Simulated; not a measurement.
# Rb2Se4Zr2, r2SCAN: a self-consistent calculation at fixed positions

Program: an electronic-structure code (development build), plane waves with its own PAW datasets. The cell is a known structure type with other elements put in, then strained and with its atoms displaced. It was generated, and needn't be a real material.

## Input

Lengths are in Å, energies in eV and positions fractional. Keys for the starting density, mixing and convergence are left out.

```yaml
crystal:
  lattice:
    - [3.473643, 0.00269, 0.007241]
    - [-1.734492, 3.088541, -0.01837]
    - [0.035458, -0.083396, 17.35385]
  atoms:
    - { symbol: Rb, position: [0.995587, 0.98618, 0.997162] }
    - { symbol: Rb, position: [0.966395, 0.007369, 0.494291] }
    - { symbol: Se, position: [0.310366, 0.654341, 0.156429] }
    - { symbol: Se, position: [0.673439, 0.351185, 0.651556] }
    - { symbol: Se, position: [0.311076, 0.665289, 0.349268] }
    - { symbol: Se, position: [0.663734, 0.33485, 0.847528] }
    - { symbol: Zr, position: [0.968586, 0.994009, 0.244064] }
    - { symbol: Zr, position: [0.040867, 0.01742, 0.752345] }
kpoints:
  mp_grid: { grid: [6, 6, 1], shift: [0.0, 0.5, 0.0] }
magnetization:
  spin_polarized: false
scf:
  occupations: { method: fermi_dirac, width: 0.0209 }
  lower_state_search: "off"
hamiltonian:
  pseudopotentials: { kind: paw }
  xc: r2scan
basis:
  ecutwfc: 500
```

## Result

- Free energy: -36868.7606 eV per cell, -4608.5951 eV per atom (its zero depends on the PAW datasets)
- Energy extrapolated to zero smearing: -36868.7556 eV per cell
- Valence electrons: 106
- k-points at the start of the run: 18
- Spin: not polarised

Electrons near each atom are the smooth valence density's integral over a sphere (radii in Å: Rb 1.40, Se 1.40, Zr 1.40). The spheres may overlap, only waves up to 11 Å⁻¹ are summed, and the values aren't ionic charges.

| Atom | Electrons |
|---|---|
| Rb 1 | 7.52 |
| Rb 2 | 7.53 |
| Se 3 | 15.42 |
| Se 4 | 15.26 |
| Se 5 | 15.25 |
| Se 6 | 15.35 |
| Zr 7 | 10.24 |
| Zr 8 | 10.19 |

Long-wave Fourier components of the smooth valence density, as its integral over the cell times exp(-iG·r), in electrons:

| h k l | d, Å | Re | Im |
|---|---|---|---|
| 0 0 1 | 17.353 | 0.06 | -0.33 |
| 0 0 2 | 8.677 | -26.7 | 0.70 |
| 0 0 3 | 5.784 | -1.88 | 0.41 |
| 0 0 4 | 4.338 | -12.7 | 3.18 |
| 0 0 5 | 3.471 | 4.30 | -0.53 |
| 0 1 0 | 3.090 | -3.44 | -0.04 |
| 0 1 -1 | 3.047 | -30.6 | 0.02 |
| 0 1 1 | 3.037 | 31.9 | -0.56 |
| 1 0 0 | 3.030 | 1.02 | -0.60 |
| 1 -1 0 | 3.026 | -2.82 | -0.81 |
| 1 0 -1 | 2.985 | 29.8 | 1.52 |
| 1 -1 1 | 2.985 | 33.0 | 1.10 |
| 1 0 1 | 2.984 | -29.3 | -2.86 |
| 1 -1 -1 | 2.977 | -31.5 | -3.38 |

This state isn't known to be the ground state.
